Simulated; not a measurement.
# S8Tl4Au2Si2, a composed functional: a self-consistent calculation at fixed positions

Program: an electronic-structure code (development build), plane waves with its own PAW datasets. The cell is a known structure type with other elements put in, then strained and with its atoms displaced. It was generated, and needn't be a real material.

## Input

Lengths are in Å, energies in eV and positions fractional. Keys for the starting density, mixing and convergence are left out.

```yaml
crystal:
  lattice:
    - [6.358883, -0.057092, 0.095786]
    - [-0.058948, 6.749529, 0.07023]
    - [-0.470093, 0.102034, 9.034613]
  atoms:
    - { symbol: S, position: [0.877002, 0.475543, 0.239284] }
    - { symbol: S, position: [0.127751, 0.998358, 0.769428] }
    - { symbol: S, position: [0.08755, 0.518213, 0.771188] }
    - { symbol: S, position: [0.873374, 0.004233, 0.229902] }
    - { symbol: Tl, position: [0.432752, 0.253948, 0.155339] }
    - { symbol: Tl, position: [0.583444, 0.737591, 0.857687] }
    - { symbol: S, position: [0.285892, 0.244566, 0.508381] }
    - { symbol: S, position: [0.696059, 0.761272, 0.480017] }
    - { symbol: Au, position: [0.000346, 0.4941, 0.009955] }
    - { symbol: Au, position: [0.012863, 0.005051, 0.011101] }
    - { symbol: Si, position: [0.284227, 0.257198, 0.735746] }
    - { symbol: Si, position: [0.728505, 0.741628, 0.267701] }
    - { symbol: Tl, position: [0.77923, 0.233516, 0.535768] }
    - { symbol: Tl, position: [0.202876, 0.74155, 0.447984] }
    - { symbol: S, position: [0.563439, 0.264943, 0.841209] }
    - { symbol: S, position: [0.449796, 0.752372, 0.161348] }
kpoints:
  mp_grid: { grid: [3, 3, 2], shift: [0.0, 0.0, 0.5] }
magnetization:
  spin_polarized: false
scf:
  occupations: { method: gaussian, width: 0.0318 }
  lower_state_search: "off"
hamiltonian:
  pseudopotentials: { kind: paw }
  xc: { exchange: pbe, correlation: lyp }
total_charge: 1
basis:
  ecutwfc: 420
```

## Result

- Free energy: -80496.9002 eV per cell, -5031.0563 eV per atom (its zero depends on the PAW datasets)
- Energy extrapolated to zero smearing: -80496.8949 eV per cell
- Valence electrons: 145
- k-points at the start of the run: 9
- Spin: not polarised

Electrons near each atom are the smooth valence density's integral over a sphere (radii in Å: S 1.32, Tl 1.40, Au 1.40, Si 1.40). The spheres may overlap, only waves up to 11 Å⁻¹ are summed, and the values aren't ionic charges.

| Atom | Electrons |
|---|---|
| S 1 | 5.57 |
| S 2 | 5.51 |
| S 3 | 5.42 |
| S 4 | 5.65 |
| Tl 5 | 11.12 |
| Tl 6 | 11.12 |
| S 7 | 5.33 |
| S 8 | 5.45 |
| Au 9 | 17.97 |
| Au 10 | 17.95 |
| Si 11 | 4.51 |
| Si 12 | 4.93 |
| Tl 13 | 11.10 |
| Tl 14 | 11.11 |
| S 15 | 5.43 |
| S 16 | 5.44 |

Long-wave Fourier components of the smooth valence density, as its integral over the cell times exp(-iG·r), in electrons:

| h k l | d, Å | Re | Im |
|---|---|---|---|
| 0 0 1 | 9.039 | 23.6 | -4.57 |
| 0 1 0 | 6.748 | -0.64 | -1.41 |
| 1 0 0 | 6.355 | 20.9 | 1.03 |
| 0 1 1 | 5.464 | -0.07 | -0.82 |
| 0 1 -1 | 5.352 | -3.06 | 0.27 |
| 1 0 -1 | 5.290 | 13.8 | 0.37 |
| 1 0 1 | 5.111 | 17.9 | -1.93 |
| 1 -1 0 | 4.665 | -0.58 | -0.76 |
| 1 1 0 | 4.588 | 1.37 | -0.87 |
| 0 0 2 | 4.520 | 24.6 | -0.60 |
| 1 -1 -1 | 4.218 | 18.0 | -2.03 |
| 1 1 -1 | 4.111 | -18.4 | -3.65 |
| 1 -1 1 | 4.077 | 7.91 | 0.03 |
| 1 1 1 | 4.072 | -4.36 | -5.24 |

This state isn't known to be the ground state.
